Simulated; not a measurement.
# NdZn5, PBE: a self-consistent calculation at fixed positions

Program: an electronic-structure code (development build), plane waves with its own PAW datasets. The cell is a slab in vacuum. It was generated, and needn't be a real material.

## Input

Lengths are in Å, energies in eV and positions fractional. Keys for the starting density, mixing and convergence are left out.

```yaml
crystal:
  lattice:
    - [5.434425, 0.0, 0.0]
    - [2.712417, 4.683241, 0.0]
    - [0.0, 0.0, 19.16075887]
  atoms:
    - { symbol: Nd, position: [0.004427, 0.999733, 0.44485775] }
    - { symbol: Zn, position: [0.49583, 0.500415, 0.556385] }
    - { symbol: Zn, position: [0.503152, 0.995091, 0.55368718] }
    - { symbol: Zn, position: [0.001061, 0.49455, 0.55350408] }
    - { symbol: Zn, position: [0.336053, 0.336839, 0.44482853] }
    - { symbol: Zn, position: [0.658442, 0.658774, 0.443615] }
kpoints:
  mp_grid: { grid: [4, 4, 1], shift: [0.5, 0.5, 0.0] }
magnetization:
  spin_polarized: false
scf:
  occupations: { method: gaussian, width: 0.0489 }
  lower_state_search: "off"
hamiltonian:
  pseudopotentials: { kind: paw }
  xc: pbe
efield:
  axis: 3
  dipole_correction: true
basis:
  ecutwfc: 420
```

## Result

- Free energy: -23922.5487 eV per cell, -3987.0915 eV per atom (its zero depends on the PAW datasets)
- Energy extrapolated to zero smearing: -23922.5253 eV per cell
- Valence electrons: 74
- k-points at the start of the run: 8
- Spin: not polarised

Electrons near each atom are the smooth valence density's integral over a sphere (radii in Å: Nd 1.40, Zn 1.40). The spheres may overlap, only waves up to 11 Å⁻¹ are summed, and the values aren't ionic charges.

| Atom | Electrons |
|---|---|
| Nd 1 | 11.48 |
| Zn 2 | 11.19 |
| Zn 3 | 11.19 |
| Zn 4 | 11.19 |
| Zn 5 | 11.25 |
| Zn 6 | 11.23 |

Long-wave Fourier components of the smooth valence density, as the integral over the cell of the density times exp(-iG·r), in electrons:

| h k l | d, Å | Re | Im |
|---|---|---|---|
| 0 0 1 | 19.161 | -68.7 | -0.80 |
| 0 0 2 | 9.580 | 54.1 | 1.14 |
| 0 0 3 | 6.387 | -33.7 | -0.83 |
| 0 0 4 | 4.790 | 11.6 | 0.00 |
| 1 0 0 | 4.703 | -11.2 | -0.61 |
| 1 1 0 | 4.699 | -9.35 | -0.69 |
| 0 1 0 | 4.683 | -11.2 | -0.15 |
| 1 0 1 | 4.567 | 10.4 | -2.35 |
| 1 0 -1 | 4.567 | 10.5 | 3.52 |
| 1 1 1 | 4.563 | 8.64 | -2.60 |
| 1 1 -1 | 4.563 | 9.05 | 3.86 |
| 0 1 1 | 4.549 | 10.5 | -2.74 |
| 0 1 -1 | 4.549 | 10.5 | 3.05 |
| 1 0 2 | 4.221 | -8.23 | 4.78 |

This state isn't known to be the ground state. Spin polarisation was switched off, and a magnetic state may lie much lower.
